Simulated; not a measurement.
# Zn4Te5, a composed functional: a self-consistent calculation at fixed positions

Program: an electronic-structure code (development build), plane waves with its own PAW datasets. The system is an isolated atom, molecule or cluster in a periodic box.

## Input

Lengths are in Å, energies in eV and positions fractional. Keys for the starting density, mixing and convergence are left out.

```yaml
crystal:
  lattice:
    - [12.056013, 0.0, 0.0]
    - [0.0, 13.387885, 0.0]
    - [0.0, 0.0, 12.662173]
  atoms:
    - { symbol: Zn, position: [0.611418442, 0.455582972, 0.486584163] }
    - { symbol: Te, position: [0.371466481, 0.367521546, 0.50602272] }
    - { symbol: Te, position: [0.707868273, 0.263069476, 0.595794605] }
    - { symbol: Te, position: [0.523529647, 0.636307245, 0.377360386] }
    - { symbol: Te, position: [0.63827833, 0.349063215, 0.278146858] }
    - { symbol: Zn, position: [0.501398528, 0.736930524, 0.596145469] }
    - { symbol: Zn, position: [0.348412461, 0.472894362, 0.721853142] }
    - { symbol: Te, position: [0.581456877, 0.561774083, 0.703228471] }
    - { symbol: Zn, position: [0.292131727, 0.56053251, 0.393138516] }
kpoints:
  mp_grid: { grid: [1, 1, 1], shift: [0, 0, 0] }
magnetization:
  spin_polarized: false
scf:
  occupations: { method: gaussian, width: 0.0109 }
hamiltonian:
  pseudopotentials: { kind: paw }
  xc: { exchange: pbe, correlation: pbe, exx: { coeff: 0.441 } }
basis:
  ecutwfc: 420
```

## Result

- Free energy: -48197.9333 eV per cell, -5355.3259 eV per atom (its zero depends on the PAW datasets)
- Valence electrons: 128
- k-points at the start of the run: 1
- Spin: not polarised

Electrons near each atom are the smooth valence density's integral over a sphere (radii in Å: Zn 1.40, Te 1.40). The spheres may overlap, only waves up to 11 Å⁻¹ are summed, and the values aren't ionic charges.

| Atom | Electrons |
|---|---|
| Zn 1 | 10.69 |
| Te 2 | 13.86 |
| Te 3 | 13.85 |
| Te 4 | 13.92 |
| Te 5 | 13.85 |
| Zn 6 | 10.70 |
| Zn 7 | 10.66 |
| Te 8 | 13.94 |
| Zn 9 | 10.67 |

Long-wave Fourier components of the smooth valence density, as its integral over the cell times exp(-iG·r), in electrons:

| h k l | d, Å | Re | Im |
|---|---|---|---|
| 0 1 0 | 13.388 | -79.7 | -11.6 |
| 0 0 1 | 12.662 | -78.9 | 7.74 |
| 1 0 0 | 12.056 | -83.6 | 12.8 |
| 0 1 1 | 9.199 | 42.8 | 3.97 |
| 0 1 -1 | 9.199 | 48.5 | 10.0 |
| 1 1 0 | 8.959 | 68.8 | -2.51 |
| 1 -1 0 | 8.959 | 37.6 | 8.77 |
| 1 0 1 | 8.731 | 51.7 | -9.41 |
| 1 0 -1 | 8.731 | 50.1 | 1.38 |
| 1 1 1 | 7.313 | -35.3 | -2.67 |
| 1 1 -1 | 7.313 | -41.2 | 2.83 |
| 1 -1 1 | 7.313 | -32.6 | 1.76 |
| 1 -1 -1 | 7.313 | -11.6 | -20.3 |
| 0 2 0 | 6.694 | 4.78 | 5.88 |

This state isn't known to be the ground state.
